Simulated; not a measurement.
# SnTl2As2S6, a composed functional: a self-consistent calculation at fixed positions

Program: an electronic-structure code (development build), plane waves with its own PAW datasets. The cell is a slab in vacuum. It was generated, and needn't be a real material.

## Input

Lengths are in Å, energies in eV and positions fractional. Keys for the starting density, mixing and convergence are left out.

```yaml
crystal:
  lattice:
    - [9.873904, 0.0, 0.0]
    - [2.988414, 9.399238, 0.0]
    - [0.0, 0.0, 19.17479133]
  atoms:
    - { symbol: Sn, position: [0.660966, 0.662692, 0.54434781] }
    - { symbol: Tl, position: [0.284052, 0.574322, 0.45668937] }
    - { symbol: Tl, position: [0.489248, 0.157725, 0.48975267] }
    - { symbol: As, position: [0.033321, 0.3542, 0.53808985] }
    - { symbol: As, position: [0.306353, 0.968286, 0.55670965] }
    - { symbol: S, position: [0.150422, 0.302977, 0.44719337] }
    - { symbol: S, position: [0.614657, 0.826141, 0.45550541] }
    - { symbol: S, position: [0.93017, 0.55238, 0.51625471] }
    - { symbol: S, position: [0.582706, 0.4591, 0.49727487] }
    - { symbol: S, position: [0.1339, 0.908363, 0.49910919] }
    - { symbol: S, position: [0.834379, 0.151695, 0.44329035] }
kpoints:
  mp_grid: { grid: [2, 2, 1], shift: [0.5, 0.0, 0.0] }
magnetization:
  spin_polarized: false
scf:
  occupations: { method: gaussian, width: 0.0586 }
  lower_state_search: "off"
hamiltonian:
  pseudopotentials: { kind: paw }
  xc: { exchange: { pbe: 0.7, slater: 0.3 }, correlation: lda }
efield:
  axis: 3
  dipole_correction: true
basis:
  ecutwfc: 420
```

## Result

- Free energy: -43999.7528 eV per cell, -3999.9775 eV per atom (its zero depends on the PAW datasets)
- Energy extrapolated to zero smearing: -43999.7447 eV per cell
- Valence electrons: 106
- k-points at the start of the run: 2
- Spin: not polarised

Electrons near each atom are the smooth valence density's integral over a sphere (radii in Å: Sn 1.40, Tl 1.40, As 1.40, S 1.32). The spheres may overlap, only waves up to 11 Å⁻¹ are summed, and the values aren't ionic charges.

| Atom | Electrons |
|---|---|
| Sn 1 | 12.26 |
| Tl 2 | 11.12 |
| Tl 3 | 11.11 |
| As 4 | 14.53 |
| As 5 | 13.68 |
| S 6 | 5.35 |
| S 7 | 5.21 |
| S 8 | 5.58 |
| S 9 | 5.10 |
| S 10 | 5.05 |
| S 11 | 4.81 |

Long-wave Fourier components of the smooth valence density, as its integral over the cell times exp(-iG·r), in electrons:

| h k l | d, Å | Re | Im |
|---|---|---|---|
| 0 0 1 | 19.175 | -101 | 2.95 |
| 0 0 2 | 9.587 | 86.5 | -5.74 |
| 1 0 0 | 9.410 | -6.50 | -12.5 |
| 0 1 0 | 9.399 | -7.56 | -3.50 |
| 1 0 1 | 8.447 | 6.60 | 12.5 |
| 1 0 -1 | 8.447 | 6.07 | 10.9 |
| 0 1 1 | 8.440 | 4.95 | 5.16 |
| 0 1 -1 | 8.440 | 10.2 | 1.92 |
| 1 1 0 | 7.965 | -17.7 | -22.4 |
| 1 1 1 | 7.356 | 28.8 | 15.2 |
| 1 1 -1 | 7.356 | 4.97 | 26.4 |
| 1 0 2 | 6.716 | -6.12 | -11.3 |
| 1 0 -2 | 6.716 | -5.58 | -7.76 |
| 0 1 2 | 6.712 | -3.02 | -6.50 |

This state isn't known to be the ground state.
